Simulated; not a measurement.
# NaCd4P3, HSE06: a self-consistent calculation at fixed positions

Program: an electronic-structure code (development build), plane waves with its own PAW datasets. The cell is a known structure type with other elements put in, at an estimated volume. It was generated, and needn't be a real material.

## Input

Lengths are in Å, energies in eV and positions fractional. Keys for the starting density, mixing and convergence are left out.

```yaml
crystal:
  lattice:
    - [2.151603, 3.726679, 0.0]
    - [-2.151603, 3.726679, 0.0]
    - [0.0, -2.484453, 10.84544]
  atoms:
    - { symbol: Na, position: [0.5, 0.5, 0.5] }
    - { symbol: Cd, position: [0.09568, 0.09568, 0.28704] }
    - { symbol: Cd, position: [0.90432, 0.90432, 0.71296] }
    - { symbol: Cd, position: [0.29908, 0.29908, 0.89724] }
    - { symbol: Cd, position: [0.70092, 0.70092, 0.10276] }
    - { symbol: P, position: [0.22053, 0.22053, 0.66159] }
    - { symbol: P, position: [0.77947, 0.77947, 0.33841] }
    - { symbol: P, position: [0.0, 0.0, 0.0] }
kpoints:
  mp_grid: { grid: [3, 3, 1], shift: [0, 0, 0] }
magnetization:
  spin_polarized: false
scf:
  occupations: { method: fermi_dirac }
hamiltonian:
  pseudopotentials: { kind: paw }
  xc: hse06
basis:
  ecutwfc: 420
```

## Result

The hybrid ran on the mesh above. Its free energy and density were then corrected to a 5×5×2 mesh, by adding the change that a PBE run showed between the two meshes.

- Free energy: -36789.1907 eV per cell, -4598.6488 eV per atom (its zero depends on the PAW datasets)
- Valence electrons: 104
- k-points at the start of the run: 4
- Spin: not polarised

Electrons near each atom are the smooth valence density's integral over a sphere (radii in Å: Na 1.40, Cd 1.40, P 1.39). The spheres may overlap, only waves up to 11 Å⁻¹ are summed, and the values aren't ionic charges.

| Atom | Electrons |
|---|---|
| Na 1 | 8.26 |
| Cd 2 | 18.84 |
| Cd 3 | 18.84 |
| Cd 4 | 18.75 |
| Cd 5 | 18.75 |
| P 6 | 4.58 |
| P 7 | 4.58 |
| P 8 | 4.51 |

Long-wave Fourier components of the smooth valence density, as its integral over the cell times exp(-iG·r), in electrons:

| h k l | d, Å | Re | Im |
|---|---|---|---|
| 0 0 1 | 10.845 | 12.9 | 0.00 |
| 0 0 2 | 5.423 | -13.3 | 0.00 |
| 0 1 0 | 3.703 | 12.3 | 0.00 |
| 1 0 0 | 3.703 | 12.3 | 0.00 |
| 1 1 -1 | 3.703 | 12.3 | 0.00 |
| 0 1 -1 | 3.633 | -8.80 | 0.00 |
| 1 0 -1 | 3.633 | -8.80 | 0.00 |
| 1 1 0 | 3.633 | -8.80 | 0.00 |
| 0 0 3 | 3.615 | 9.12 | 0.00 |
| 0 1 1 | 3.388 | 0.85 | 0.00 |
| 1 0 1 | 3.388 | 0.85 | 0.00 |
| 1 1 -2 | 3.388 | 0.85 | 0.00 |
| 0 1 -2 | 3.234 | -57.5 | 0.00 |
| 1 0 -2 | 3.234 | -57.5 | 0.00 |

This state isn't known to be the ground state.
